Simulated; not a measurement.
# LaFeO3, B3LYP5: a self-consistent calculation at fixed positions

Program: an electronic-structure code (development build), plane waves with its own PAW datasets. The cell is a known structure type with other elements put in, at an estimated volume. It was generated, and needn't be a real material.

## Input

Lengths are in Å, energies in eV and positions fractional. Keys for the starting density, mixing and convergence are left out.

```yaml
crystal:
  lattice:
    - [3.74261354, 0.0, 0.0]
    - [0.0, 3.74261354, 0.0]
    - [0.0, 0.0, 3.74261354]
  atoms:
    - { symbol: La, position: [0.0, 0.0, 0.0] }
    - { symbol: Fe, position: [0.5, 0.5, 0.5], spin: 4.0 }
    - { symbol: O, position: [0.5, 0.5, 0.0] }
    - { symbol: O, position: [0.0, 0.5, 0.5] }
    - { symbol: O, position: [0.5, 0.0, 0.5] }
kpoints:
  mp_grid: { grid: [5, 5, 5], shift: [0, 0, 0] }
magnetization:
  spin_polarized: true
scf:
  occupations: { method: gaussian, width: 0.1754 }
hamiltonian:
  pseudopotentials: { kind: paw }
  xc: b3lyp5
basis:
  ecutwfc: 420
```

## Result

- Free energy: -12453.0172 eV per cell, -2490.6034 eV per atom (its zero depends on the PAW datasets)
- Energy extrapolated to zero smearing: -12453.0172 eV per cell
- Valence electrons: 45
- k-points at the start of the run: 10
- Spin: collinear
- Total spin moment of the cell: about 1.0 μB

Electrons near each atom are the smooth valence density's integral over a sphere (radii in Å: La 1.40, Fe 1.40, O 0.95). The spheres may overlap, only waves up to 11 Å⁻¹ are summed, and the values aren't ionic charges. The spin moments are the program's own, from other spheres that don't overlap.

| Atom | Electrons | Spin moment, μB |
|---|---|---|
| La 1 | 8.17 | 0.00 |
| Fe 2 | 17.42 | 0.83 |
| O 3 | 5.85 | 0.02 |
| O 4 | 5.85 | 0.02 |
| O 5 | 5.85 | 0.02 |

Long-wave Fourier components of the smooth valence density, as its integral over the cell times exp(-iG·r), in electrons:

| h k l | d, Å | Re | Im |
|---|---|---|---|
| 0 0 1 | 3.743 | -12.1 | 0.00 |
| 0 1 0 | 3.743 | -12.1 | 0.00 |
| 1 0 0 | 3.743 | -12.1 | 0.00 |
| 0 1 1 | 2.646 | 9.49 | 0.00 |
| 0 1 -1 | 2.646 | 9.42 | 0.00 |
| 1 0 1 | 2.646 | 9.42 | 0.00 |
| 1 0 -1 | 2.646 | 9.49 | 0.00 |
| 1 1 0 | 2.646 | 9.42 | 0.00 |
| 1 -1 0 | 2.646 | 9.49 | 0.00 |
| 1 1 1 | 2.161 | 3.11 | 0.00 |
| 1 1 -1 | 2.161 | 3.11 | 0.00 |
| 1 -1 1 | 2.161 | 3.11 | 0.00 |
| 1 -1 -1 | 2.161 | 3.05 | 0.00 |
| 0 0 2 | 1.871 | 17.2 | 0.00 |

This state isn't known to be the ground state. A hybrid can settle in a wrong state on a partly filled d or f shell, so these values are doubtful.
